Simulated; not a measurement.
# Ca4K2Nb2, PBE: a self-consistent calculation at fixed positions

Program: an electronic-structure code (development build), plane waves with its own PAW datasets. The cell is a known structure type with other elements put in, at an estimated volume. It was generated, and needn't be a real material.

## Input

Lengths are in Å, energies in eV and positions fractional. Keys for the starting density, mixing and convergence are left out.

```yaml
crystal:
  lattice:
    - [1.719057, 2.977489, 0.0]
    - [-1.719057, 2.977489, 0.0]
    - [0.0, 0.0, 16.671511]
  atoms:
    - { symbol: Ca, position: [0.3333, 0.3334, 0.153] }
    - { symbol: Ca, position: [0.6666, 0.6667, 0.653] }
    - { symbol: Ca, position: [0.3333, 0.3334, 0.347] }
    - { symbol: Ca, position: [0.6667, 0.6667, 0.847] }
    - { symbol: K, position: [0.0, 0.0, 0.0] }
    - { symbol: K, position: [0.0, 0.0, 0.5] }
    - { symbol: Nb, position: [0.0, 0.0, 0.25] }
    - { symbol: Nb, position: [0.0, 0.0, 0.75] }
kpoints:
  mp_grid: { grid: [6, 6, 1], shift: [0.0, 0.0, 0.0] }
magnetization:
  spin_polarized: false
scf:
  occupations: { method: fermi_dirac }
  lower_state_search: "off"
hamiltonian:
  pseudopotentials: { kind: paw }
  xc: pbe
basis:
  ecutwfc: 420
```

## Result

- Free energy: -19432.4495 eV per cell, -2429.0562 eV per atom (its zero depends on the PAW datasets)
- Energy extrapolated to zero smearing: -19432.3023 eV per cell
- Valence electrons: 84
- k-points at the start of the run: 13
- Spin: not polarised

Electrons near each atom are the smooth valence density's integral over a sphere (radii in Å: Ca 1.40, K 1.40, Nb 1.40). The spheres may overlap, only waves up to 11 Å⁻¹ are summed, and the values aren't ionic charges.

| Atom | Electrons |
|---|---|
| Ca 1 | 9.11 |
| Ca 2 | 9.11 |
| Ca 3 | 9.11 |
| Ca 4 | 9.11 |
| K 5 | 8.01 |
| K 6 | 8.01 |
| Nb 7 | 11.80 |
| Nb 8 | 11.80 |

Long-wave Fourier components of the smooth valence density, as its integral over the cell times exp(-iG·r), in electrons:

| h k l | d, Å | Re | Im |
|---|---|---|---|
| 0 0 2 | 8.336 | -20.3 | 0.00 |
| 0 0 4 | 4.168 | 9.14 | 0.00 |
| 0 1 0 | 2.978 | 12.3 | 0.00 |
| 1 0 0 | 2.978 | 12.3 | 0.00 |
| 1 1 0 | 2.978 | 12.3 | 0.00 |
| 0 1 1 | 2.931 | -15.7 | 0.00 |
| 0 1 -1 | 2.931 | 15.7 | 0.00 |
| 1 0 1 | 2.931 | -15.7 | 0.00 |
| 1 0 -1 | 2.931 | 15.7 | 0.00 |
| 1 1 1 | 2.931 | 15.7 | 0.00 |
| 1 1 -1 | 2.931 | -15.7 | 0.00 |
| 0 1 2 | 2.804 | 0.45 | 0.00 |
| 0 1 -2 | 2.804 | 0.45 | 0.00 |
| 1 0 2 | 2.804 | 0.45 | 0.00 |

This state isn't known to be the ground state.
